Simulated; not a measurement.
# SrHg2O6, r2SCAN: a self-consistent calculation at fixed positions

Program: an electronic-structure code (development build), plane waves with its own PAW datasets. The cell is a known structure type with other elements put in, at an estimated volume. It was generated, and needn't be a real material.

## Input

Lengths are in Å, energies in eV and positions fractional. Keys for the starting density, mixing and convergence are left out.

```yaml
crystal:
  lattice:
    - [2.588619, 4.483618, 0.0]
    - [-2.588619, 4.483618, 0.0]
    - [0.0, 0.0, 5.269051]
  atoms:
    - { symbol: Sr, position: [0.0, 0.0, 0.0] }
    - { symbol: Hg, position: [0.33333, 0.33334, 0.5] }
    - { symbol: Hg, position: [0.66667, 0.66666, 0.5] }
    - { symbol: O, position: [0.3798, 0.6202, 0.3035] }
    - { symbol: O, position: [0.0, 0.3798, 0.3035] }
    - { symbol: O, position: [0.6202, 0.0, 0.3035] }
    - { symbol: O, position: [0.0, 0.6202, 0.6965] }
    - { symbol: O, position: [0.6202, 0.3798, 0.6965] }
    - { symbol: O, position: [0.3798, 0.0, 0.6965] }
kpoints:
  mp_grid: { grid: [4, 4, 4], shift: [0.0, 0.0, 0.0] }
magnetization:
  spin_polarized: false
scf:
  occupations: { method: fermi_dirac }
  lower_state_search: "off"
hamiltonian:
  pseudopotentials: { kind: paw }
  xc: r2scan
basis:
  ecutwfc: 500
```

## Result

- Free energy: -34606.4099 eV per cell, -3845.1567 eV per atom (its zero depends on the PAW datasets)
- Energy extrapolated to zero smearing: -34606.2959 eV per cell
- Valence electrons: 86
- k-points at the start of the run: 13
- Spin: not polarised

Electrons near each atom are the smooth valence density's integral over a sphere (radii in Å: Sr 1.40, Hg 1.40, O 0.95). The spheres may overlap, only waves up to 11 Å⁻¹ are summed, and the values aren't ionic charges.

| Atom | Electrons |
|---|---|
| Sr 1 | 8.03 |
| Hg 2 | 20.03 |
| Hg 3 | 20.03 |
| O 4 | 5.77 |
| O 5 | 5.77 |
| O 6 | 5.77 |
| O 7 | 5.77 |
| O 8 | 5.77 |
| O 9 | 5.77 |

Long-wave Fourier components of the smooth valence density, as its integral over the cell times exp(-iG·r), in electrons:

| h k l | d, Å | Re | Im |
|---|---|---|---|
| 0 0 1 | 5.269 | -36.8 | 0.00 |
| 0 1 0 | 4.484 | -13.7 | 0.00 |
| 1 0 0 | 4.484 | -13.7 | 0.00 |
| 1 1 0 | 4.484 | -13.7 | 0.00 |
| 0 1 1 | 3.415 | 20.2 | 0.00 |
| 0 1 -1 | 3.415 | 20.2 | 0.00 |
| 1 0 1 | 3.415 | 20.2 | 0.00 |
| 1 0 -1 | 3.415 | 20.2 | 0.00 |
| 1 1 1 | 3.415 | 20.2 | 0.00 |
| 1 1 -1 | 3.415 | 20.2 | 0.00 |
| 0 0 2 | 2.635 | 6.70 | 0.00 |
| 1 2 0 | 2.589 | 14.1 | 0.00 |
| 1 -1 0 | 2.589 | 14.1 | 0.00 |
| 2 1 0 | 2.589 | 14.1 | 0.00 |

This state isn't known to be the ground state.
